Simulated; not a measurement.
# H2Se2CoC2, a composed functional: a self-consistent calculation at fixed positions

Program: an electronic-structure code (development build), plane waves with its own PAW datasets. The cell is a known structure type with other elements put in, at an estimated volume. It was generated, and needn't be a real material.

## Input

Lengths are in Å, energies in eV and positions fractional. Keys for the starting density, mixing and convergence are left out.

```yaml
crystal:
  lattice:
    - [1.547, 2.679482, 0.0]
    - [-1.547, 2.679482, 0.0]
    - [0.0, 0.0, 32.833917]
  atoms:
    - { symbol: H, position: [0.66667, 0.66666, 0.38513] }
    - { symbol: Se, position: [0.66667, 0.66666, 0.41812] }
    - { symbol: Co, position: [0.0, 0.0, 0.45845] }
    - { symbol: Se, position: [0.33333, 0.33334, 0.49822] }
    - { symbol: H, position: [0.33333, 0.33334, 0.53131] }
    - { symbol: C, position: [0.0, 0.0, 0.61768] }
    - { symbol: C, position: [0.33333, 0.33334, 0.61769] }
kpoints:
  mp_grid: { grid: [7, 7, 1], shift: [0.0, 0.0, 0.5] }
magnetization:
  spin_polarized: false
scf:
  occupations: { method: fermi_dirac }
  lower_state_search: "off"
hamiltonian:
  pseudopotentials: { kind: paw }
  xc: { exchange: r2scan, correlation: pbe }
basis:
  ecutwfc: 500
```

## Result

- Free energy: -16607.5734 eV per cell, -2372.5105 eV per atom (its zero depends on the PAW datasets)
- Energy extrapolated to zero smearing: -16607.5251 eV per cell
- Valence electrons: 59
- k-points at the start of the run: 8
- Spin: not polarised

Electrons near each atom are the smooth valence density's integral over a sphere (radii in Å: H 0.66, Se 1.40, Co 1.39, C 1.06). The spheres may overlap, only waves up to 11 Å⁻¹ are summed, and the values aren't ionic charges.

| Atom | Electrons |
|---|---|
| H 1 | 1.32 |
| Se 2 | 16.23 |
| Co 3 | 18.04 |
| Se 4 | 16.22 |
| H 5 | 1.30 |
| C 6 | 3.44 |
| C 7 | 3.45 |

Long-wave Fourier components of the smooth valence density, as its integral over the cell times exp(-iG·r), in electrons:

| h k l | d, Å | Re | Im |
|---|---|---|---|
| 0 0 1 | 32.834 | -53.8 | -7.46 |
| 0 0 2 | 16.417 | 40.2 | 15.0 |
| 0 0 3 | 10.945 | -23.3 | -21.9 |
| 0 0 4 | 8.209 | 8.68 | 26.3 |
| 0 0 5 | 6.567 | -0.15 | -26.6 |
| 0 0 6 | 5.472 | -1.81 | 21.9 |
| 0 0 7 | 4.691 | -0.66 | -13.5 |
| 0 0 8 | 4.104 | 4.38 | 3.95 |
| 0 0 9 | 3.648 | -6.87 | 3.48 |
| 0 0 10 | 3.283 | 7.27 | -6.71 |
| 0 0 11 | 2.985 | -6.09 | 5.54 |
| 0 0 12 | 2.736 | 4.46 | -1.57 |
| 0 1 0 | 2.679 | 2.21 | -1.67 |
| 1 0 0 | 2.679 | 2.21 | -1.67 |

This state isn't known to be the ground state.
